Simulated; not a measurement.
# Pr2Fe2Si4, PBE +U: a self-consistent calculation at fixed positions

Program: an electronic-structure code (development build), plane waves with its own PAW datasets. The cell is strained, with displaced atoms. It was generated, and needn't be a real material.

## Input

Lengths are in Å, energies in eV and positions fractional. Keys for the starting density, mixing and convergence are left out.

```yaml
crystal:
  lattice:
    - [4.233863, -0.008755, -0.009075]
    - [2.135112, -8.528651, -0.196134]
    - [0.008883, -0.090311, -3.98789]
  atoms:
    - { symbol: Pr, position: [0.079709, 0.74446, 0.744262], spin: 2.0 }
    - { symbol: Pr, position: [0.926415, 0.177258, 0.257038], spin: -2.0 }
    - { symbol: Fe, position: [0.735508, 0.488104, 0.80201], spin: 4.0 }
    - { symbol: Fe, position: [0.229961, 0.470581, 0.300123], spin: -4.0 }
    - { symbol: Si, position: [0.446711, 0.059402, 0.7508] }
    - { symbol: Si, position: [0.542459, 0.948439, 0.258828] }
    - { symbol: Si, position: [0.338939, 0.338883, 0.800389] }
    - { symbol: Si, position: [0.727185, 0.652546, 0.233794] }
kpoints:
  mp_grid: { grid: [5, 2, 5], shift: [0.5, 0.5, 0.0] }
magnetization:
  spin_polarized: true
scf:
  occupations: { method: fermi_dirac }
hamiltonian:
  pseudopotentials: { kind: paw }
  xc: pbe
  hubbard:
    projectors: all-electron-ortho-atomic
    sites:
      - { species: Fe, l: d, u_eff: 1.87 }
      - { species: Pr, l: f, u_eff: 2.57 }
basis:
  ecutwfc: 420
```

## Result

- Free energy: -25372.2889 eV per cell, -3171.5361 eV per atom (its zero depends on the PAW datasets)
- Energy extrapolated to zero smearing: -25372.2349 eV per cell
- Valence electrons: 74
- k-points at the start of the run: 25
- Spin: collinear
- Total spin moment of the cell: about 0.0 μB

Electrons near each atom are the smooth valence density's integral over a sphere (radii in Å: Pr 1.40, Fe 1.40, Si 1.40). The spheres may overlap, only waves up to 11 Å⁻¹ are summed, and the values aren't ionic charges. The spin moments are the program's own, from other spheres that don't overlap.

| Atom | Electrons | Spin moment, μB |
|---|---|---|
| Pr 1 | 10.54 | 1.93 |
| Pr 2 | 10.54 | -1.98 |
| Fe 3 | 15.72 | 2.30 |
| Fe 4 | 15.83 | -2.22 |
| Si 5 | 3.77 | 0.00 |
| Si 6 | 3.75 | 0.00 |
| Si 7 | 3.76 | 0.00 |
| Si 8 | 3.70 | -0.01 |

Long-wave Fourier components of the smooth valence density, as its integral over the cell times exp(-iG·r), in electrons:

| h k l | d, Å | Re | Im |
|---|---|---|---|
| 0 1 0 | 8.518 | -22.9 | -3.04 |
| 0 2 0 | 4.259 | 14.1 | -0.66 |
| 1 1 0 | 4.113 | 1.55 | 2.28 |
| 1 0 0 | 4.105 | 9.39 | -0.05 |
| 0 0 1 | 3.985 | 0.24 | -0.15 |
| 0 1 1 | 3.674 | -11.7 | -3.39 |
| 0 1 -1 | 3.549 | 9.90 | 3.49 |
| 1 2 0 | 3.401 | -4.12 | -3.11 |
| 1 -1 0 | 3.388 | -1.94 | 0.01 |
| 0 2 1 | 2.978 | -1.76 | -2.16 |
| 1 1 1 | 2.884 | 12.4 | -3.19 |
| 1 0 -1 | 2.869 | 12.7 | 9.54 |
| 1 0 1 | 2.850 | -15.2 | 4.09 |
| 0 2 -1 | 2.846 | 2.36 | 1.17 |

A later search on this cell and these settings reached a lower state, so the state above isn't the ground state. An open f shell has many self-consistent states, and a run often ends in a higher one.
